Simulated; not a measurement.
# NLi3, PBE0: a self-consistent calculation at fixed positions

Program: an electronic-structure code (development build), plane waves with its own PAW datasets. The cell matches entry 1544905 of the Crystallography Open Database, at 1.047 times its volume per atom.

## Input

Lengths are in Å, energies in eV and positions fractional. Keys for the starting density, mixing and convergence are left out.

```yaml
crystal:
  lattice:
    - [1.877352, 3.251667, 0.0]
    - [-1.877352, 3.251667, 0.0]
    - [0.0, 0.0, 3.947617]
  atoms:
    - { symbol: "N", position: [0.0, 0.0, 0.0] }
    - { symbol: Li, position: [0.0, 0.0, 0.5] }
    - { symbol: Li, position: [0.33333, 0.33334, 0.0] }
    - { symbol: Li, position: [0.66667, 0.66666, 0.0] }
kpoints:
  mp_grid: { grid: [4, 4, 3], shift: [0, 0, 0] }
magnetization:
  spin_polarized: false
scf:
  occupations: { method: fermi_dirac }
hamiltonian:
  pseudopotentials: { kind: paw }
  xc: pbe0
basis:
  ecutwfc: 420
```

## Result

The hybrid ran on the mesh above. Its free energy and density were then corrected to a 6×6×5 mesh, by adding the change that a PBE run showed between the two meshes.

- Free energy: -999.6154 eV per cell, -249.9038 eV per atom (its zero depends on the PAW datasets)
- Valence electrons: 14
- k-points at the start of the run: 8
- Spin: not polarised

Electrons near each atom are the smooth valence density's integral over a sphere (radii in Å: N 1.02, Li 1.40). The spheres may overlap, only waves up to 11 Å⁻¹ are summed, and the values aren't ionic charges.

| Atom | Electrons |
|---|---|
| N 1 | 4.73 |
| Li 2 | 3.21 |
| Li 3 | 3.13 |
| Li 4 | 3.13 |

Long-wave Fourier components of the smooth valence density, as its integral over the cell times exp(-iG·r), in electrons:

| h k l | d, Å | Re | Im |
|---|---|---|---|
| 0 0 1 | 3.948 | 6.59 | 0.00 |
| 0 1 0 | 3.252 | 3.88 | 0.00 |
| 1 0 0 | 3.252 | 3.88 | 0.00 |
| 1 1 0 | 3.252 | 3.88 | 0.00 |
| 0 1 1 | 2.510 | -0.54 | 0.00 |
| 0 1 -1 | 2.510 | -0.54 | 0.00 |
| 1 0 1 | 2.510 | -0.54 | 0.00 |
| 1 0 -1 | 2.510 | -0.54 | 0.00 |
| 1 1 1 | 2.510 | -0.54 | 0.00 |
| 1 1 -1 | 2.510 | -0.54 | 0.00 |
| 0 0 2 | 1.974 | 6.34 | 0.00 |
| 1 2 0 | 1.877 | 5.99 | 0.00 |
| 2 1 0 | 1.877 | 5.99 | 0.00 |
| 1 -1 0 | 1.877 | 5.99 | 0.00 |

This state isn't known to be the ground state.
